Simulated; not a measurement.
# Cu6Ge6Li, PBE: a self-consistent calculation at fixed positions

Program: an electronic-structure code (development build), plane waves with its own PAW datasets. The cell is a known structure type with other elements put in, at an estimated volume. It was generated, and needn't be a real material.

## Input

Lengths are in Å, energies in eV and positions fractional. Keys for the starting density, mixing and convergence are left out.

```yaml
crystal:
  lattice:
    - [5.222712, 0.0, 0.0]
    - [-2.611356, 4.523005, 0.0]
    - [0.0, 0.0, 7.996502]
  atoms:
    - { symbol: Cu, position: [0.5, 0.0, 0.2498] }
    - { symbol: Cu, position: [0.5, 0.5, 0.2498] }
    - { symbol: Cu, position: [0.0, 0.5, 0.2498] }
    - { symbol: Cu, position: [0.0, 0.5, 0.7502] }
    - { symbol: Cu, position: [0.5, 0.5, 0.7502] }
    - { symbol: Cu, position: [0.5, 0.0, 0.7502] }
    - { symbol: Ge, position: [0.0, 0.0, 0.3343] }
    - { symbol: Ge, position: [0.0, 0.0, 0.6657] }
    - { symbol: Ge, position: [0.3333, 0.6667, 0.5] }
    - { symbol: Ge, position: [0.6666, 0.3333, 0.5] }
    - { symbol: Li, position: [0.0, 0.0, 0.0] }
    - { symbol: Ge, position: [0.3333, 0.6667, 0.0] }
    - { symbol: Ge, position: [0.6666, 0.3333, 0.0] }
kpoints:
  mp_grid: { grid: [4, 4, 3], shift: [0.0, 0.0, 0.5] }
magnetization:
  spin_polarized: false
scf:
  occupations: { method: fermi_dirac }
  lower_state_search: "off"
hamiltonian:
  pseudopotentials: { kind: paw }
  xc: pbe
basis:
  ecutwfc: 420
```

## Result

- Free energy: -65725.4312 eV per cell, -5055.8024 eV per atom (its zero depends on the PAW datasets)
- Energy extrapolated to zero smearing: -65725.3772 eV per cell
- Valence electrons: 201
- k-points at the start of the run: 14
- Spin: not polarised

Electrons near each atom are the smooth valence density's integral over a sphere (radii in Å: Cu 1.40, Ge 1.40, Li 1.40). The spheres may overlap, only waves up to 11 Å⁻¹ are summed, and the values aren't ionic charges.

| Atom | Electrons |
|---|---|
| Cu 1 | 18.84 |
| Cu 2 | 18.84 |
| Cu 3 | 18.84 |
| Cu 4 | 18.84 |
| Cu 5 | 18.84 |
| Cu 6 | 18.84 |
| Ge 7 | 12.88 |
| Ge 8 | 12.88 |
| Ge 9 | 12.98 |
| Ge 10 | 12.98 |
| Li 11 | 2.69 |
| Ge 12 | 13.06 |
| Ge 13 | 13.06 |

Long-wave Fourier components of the smooth valence density, as its integral over the cell times exp(-iG·r), in electrons:

| h k l | d, Å | Re | Im |
|---|---|---|---|
| 0 0 1 | 7.997 | -10.4 | 0.00 |
| 0 1 0 | 4.523 | -31.1 | 0.00 |
| 1 0 0 | 4.523 | -31.1 | -0.01 |
| 1 -1 0 | 4.523 | -31.1 | -0.01 |
| 0 0 2 | 3.998 | -61.5 | 0.00 |
| 0 1 1 | 3.937 | -9.11 | 0.00 |
| 0 1 -1 | 3.937 | -9.11 | 0.00 |
| 1 0 1 | 3.937 | -9.11 | 0.00 |
| 1 0 -1 | 3.937 | -9.11 | 0.00 |
| 1 -1 1 | 3.937 | -9.11 | 0.00 |
| 1 -1 -1 | 3.937 | -9.11 | 0.00 |
| 0 1 2 | 2.996 | 2.17 | 0.00 |
| 0 1 -2 | 2.996 | 2.17 | 0.00 |
| 1 0 2 | 2.996 | 2.16 | -0.01 |

This state isn't known to be the ground state.
